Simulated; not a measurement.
# Rh3Re, PBE: a self-consistent calculation at fixed positions

Program: an electronic-structure code (development build), plane waves with its own PAW datasets. The cell is a known structure type with other elements put in, then strained and with its atoms displaced. It was generated, and needn't be a real material.

## Input

Lengths are in Å, energies in eV and positions fractional. Keys for the starting density, mixing and convergence are left out.

```yaml
crystal:
  lattice:
    - [3.858463, -0.000742, -0.017555]
    - [-0.000742, 3.824694, -0.010152]
    - [-0.017555, -0.010152, 3.844789]
  atoms:
    - { symbol: Rh, position: [0.011044, 0.48244, 0.487332] }
    - { symbol: Rh, position: [0.497295, 0.003291, 0.498649] }
    - { symbol: Rh, position: [0.500754, 0.494175, 0.99542] }
    - { symbol: Re, position: [0.014997, 0.009425, 0.015375] }
kpoints:
  mp_grid: { grid: [5, 5, 5], shift: [0.0, 0.5, 0.5] }
magnetization:
  spin_polarized: false
scf:
  occupations: { method: fermi_dirac }
  lower_state_search: "off"
hamiltonian:
  pseudopotentials: { kind: paw }
  xc: pbe
basis:
  ecutwfc: 420
```

## Result

- Free energy: -30076.8308 eV per cell, -7519.2077 eV per atom (its zero depends on the PAW datasets)
- Energy extrapolated to zero smearing: -30076.7460 eV per cell
- Valence electrons: 66
- k-points at the start of the run: 63
- Spin: not polarised

Electrons near each atom are the smooth valence density's integral over a sphere (radii in Å: Rh 1.40, Re 1.40). The spheres may overlap, only waves up to 11 Å⁻¹ are summed, and the values aren't ionic charges.

| Atom | Electrons |
|---|---|
| Rh 1 | 16.52 |
| Rh 2 | 16.51 |
| Rh 3 | 16.50 |
| Re 4 | 13.68 |

Long-wave Fourier components of the smooth valence density, as its integral over the cell times exp(-iG·r), in electrons:

| h k l | d, Å | Re | Im |
|---|---|---|---|
| 1 0 0 | 3.858 | -2.57 | -2.01 |
| 0 0 1 | 3.845 | -2.50 | -1.75 |
| 0 1 0 | 3.825 | -2.43 | -2.73 |
| 1 0 -1 | 2.736 | -2.36 | 1.90 |
| 0 1 -1 | 2.719 | -2.48 | 0.78 |
| 1 -1 0 | 2.717 | -2.32 | 0.72 |
| 1 1 0 | 2.716 | -2.56 | -1.19 |
| 1 0 1 | 2.711 | -2.61 | -1.48 |
| 0 1 1 | 2.704 | -2.71 | 0.18 |
| 1 1 -1 | 2.229 | 28.6 | -0.68 |
| 1 -1 -1 | 2.221 | 28.2 | -1.96 |
| 1 -1 1 | 2.216 | 28.3 | -1.22 |
| 1 1 1 | 2.208 | 28.0 | 0.09 |
| 2 0 0 | 1.929 | 22.9 | -1.50 |

This state isn't known to be the ground state.
